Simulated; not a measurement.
# F6KYCs2, PBE: a self-consistent calculation at fixed positions

Program: an electronic-structure code (development build), plane waves with its own PAW datasets. The cell matches entry 1539460 of the Crystallography Open Database, at 1.012 times its volume per atom.

## Input

Lengths are in Å, energies in eV and positions fractional. Keys for the starting density, mixing and convergence are left out.

```yaml
crystal:
  lattice:
    - [0.0, 4.741551, 4.741551]
    - [4.741551, 0.0, 4.741551]
    - [4.741551, 4.741551, 0.0]
  atoms:
    - { symbol: F, position: [0.775, 0.225, 0.225] }
    - { symbol: F, position: [0.225, 0.775, 0.225] }
    - { symbol: F, position: [0.225, 0.775, 0.775] }
    - { symbol: F, position: [0.775, 0.225, 0.775] }
    - { symbol: F, position: [0.225, 0.225, 0.775] }
    - { symbol: F, position: [0.775, 0.775, 0.225] }
    - { symbol: K, position: [0.5, 0.5, 0.5] }
    - { symbol: "Y", position: [0.0, 0.0, 0.0] }
    - { symbol: Cs, position: [0.25, 0.25, 0.25] }
    - { symbol: Cs, position: [0.75, 0.75, 0.75] }
kpoints:
  mp_grid: { grid: [4, 4, 4], shift: [0.0, 0.0, 0.0] }
magnetization:
  spin_polarized: false
scf:
  occupations: { method: fermi_dirac }
  lower_state_search: "off"
hamiltonian:
  pseudopotentials: { kind: paw }
  xc: pbe
basis:
  ecutwfc: 420
```

## Result

- Free energy: -21594.8427 eV per cell, -2159.4843 eV per atom (its zero depends on the PAW datasets)
- Energy extrapolated to zero smearing: -21594.8427 eV per cell
- Valence electrons: 80
- k-points at the start of the run: 8
- Spin: not polarised

Electrons near each atom are the smooth valence density's integral over a sphere (radii in Å: F 0.96, K 1.40, Y 1.40, Cs 1.40). The spheres may overlap, only waves up to 11 Å⁻¹ are summed, and the values aren't ionic charges.

| Atom | Electrons |
|---|---|
| F 1 | 6.72 |
| F 2 | 6.72 |
| F 3 | 6.72 |
| F 4 | 6.72 |
| F 5 | 6.72 |
| F 6 | 6.72 |
| K 7 | 7.88 |
| Y 8 | 9.26 |
| Cs 9 | 6.68 |
| Cs 10 | 6.68 |

Long-wave Fourier components of the smooth valence density, as its integral over the cell times exp(-iG·r), in electrons:

| h k l | d, Å | Re | Im |
|---|---|---|---|
| 0 0 1 | 5.475 | 7.26 | 0.00 |
| 0 1 0 | 5.475 | 7.26 | 0.00 |
| 1 0 0 | 5.475 | 7.26 | 0.00 |
| 1 1 1 | 5.475 | 7.26 | 0.00 |
| 0 1 1 | 4.742 | 17.1 | 0.00 |
| 1 0 1 | 4.742 | 17.1 | 0.00 |
| 1 1 0 | 4.742 | 17.1 | 0.00 |
| 0 1 -1 | 3.353 | 8.24 | 0.00 |
| 1 0 -1 | 3.353 | 8.24 | 0.00 |
| 1 1 2 | 3.353 | 8.24 | 0.00 |
| 1 -1 0 | 3.353 | 8.24 | 0.00 |
| 1 2 1 | 3.353 | 8.24 | 0.00 |
| 2 1 1 | 3.353 | 8.24 | 0.00 |
| 0 1 2 | 2.859 | -1.36 | 0.00 |

This state isn't known to be the ground state.
